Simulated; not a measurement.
# S4Dy2, a composed functional: a self-consistent calculation at fixed positions

Program: an electronic-structure code (development build), plane waves with its own PAW datasets. The cell is a known structure type with other elements put in, at an estimated volume. It was generated, and needn't be a real material.

## Input

Lengths are in Å, energies in eV and positions fractional. Keys for the starting density, mixing and convergence are left out.

```yaml
crystal:
  lattice:
    - [3.938226, 0.0, 0.0]
    - [0.0, 3.938226, 0.0]
    - [0.0, 0.0, 8.034944]
  atoms:
    - { symbol: S, position: [0.0, 0.0, 0.0], spin: 0.0 }
    - { symbol: S, position: [0.5, 0.5, 0.0], spin: 0.0 }
    - { symbol: S, position: [0.5, 0.0, 0.63], spin: 0.0 }
    - { symbol: S, position: [0.0, 0.5, 0.37], spin: 0.0 }
    - { symbol: Dy, position: [0.5, 0.0, 0.27], spin: 5.0 }
    - { symbol: Dy, position: [0.0, 0.5, 0.73], spin: 5.0 }
kpoints:
  mp_grid: { grid: [5, 5, 3], shift: [0.0, 0.0, 0.0] }
magnetization:
  spin_polarized: true
scf:
  occupations: { method: fermi_dirac }
hamiltonian:
  pseudopotentials: { kind: paw }
  xc: { exchange: r2scan, correlation: pbe }
basis:
  ecutwfc: 500
```

## Result

- Free energy: -24867.8176 eV per cell, -4144.6363 eV per atom (its zero depends on the PAW datasets)
- Energy extrapolated to zero smearing: -24867.7815 eV per cell
- Valence electrons: 64
- k-points at the start of the run: 38 (the crystal's symmetry wasn't imposed)
- Spin: collinear
- Total spin moment of the cell: about 9.9 μB

Electrons near each atom are the smooth valence density's integral over a sphere (radii in Å: S 1.32, Dy 1.40). The spheres may overlap, only waves up to 11 Å⁻¹ are summed, and the values aren't ionic charges. The spin moments are the program's own, from other spheres that don't overlap.

| Atom | Electrons | Spin moment, μB |
|---|---|---|
| S 1 | 5.22 | -0.01 |
| S 2 | 5.22 | -0.01 |
| S 3 | 5.41 | -0.01 |
| S 4 | 5.41 | -0.01 |
| Dy 5 | 17.59 | 4.92 |
| Dy 6 | 17.59 | 4.92 |

Long-wave Fourier components of the smooth valence density, as its integral over the cell times exp(-iG·r), in electrons:

| h k l | d, Å | Re | Im |
|---|---|---|---|
| 0 0 1 | 8.035 | -1.34 | 0.00 |
| 0 0 2 | 4.018 | -21.7 | 0.00 |
| 0 1 1 | 3.536 | 0.00 | -22.5 |
| 0 1 -1 | 3.536 | 0.00 | 22.5 |
| 1 0 1 | 3.536 | 0.00 | 22.5 |
| 1 0 -1 | 3.536 | 0.00 | -22.5 |
| 0 1 2 | 2.812 | 0.00 | 1.16 |
| 0 1 -2 | 2.812 | 0.00 | -1.16 |
| 1 0 2 | 2.812 | 0.00 | -1.16 |
| 1 0 -2 | 2.812 | 0.00 | 1.16 |
| 1 1 0 | 2.785 | -23.8 | 0.00 |
| 1 -1 0 | 2.785 | -23.8 | 0.00 |
| 0 0 3 | 2.678 | 15.6 | 0.00 |
| 1 1 1 | 2.631 | 9.66 | 0.00 |

This state isn't known to be the ground state. An open f shell has many self-consistent states, and a run often ends in a higher one.
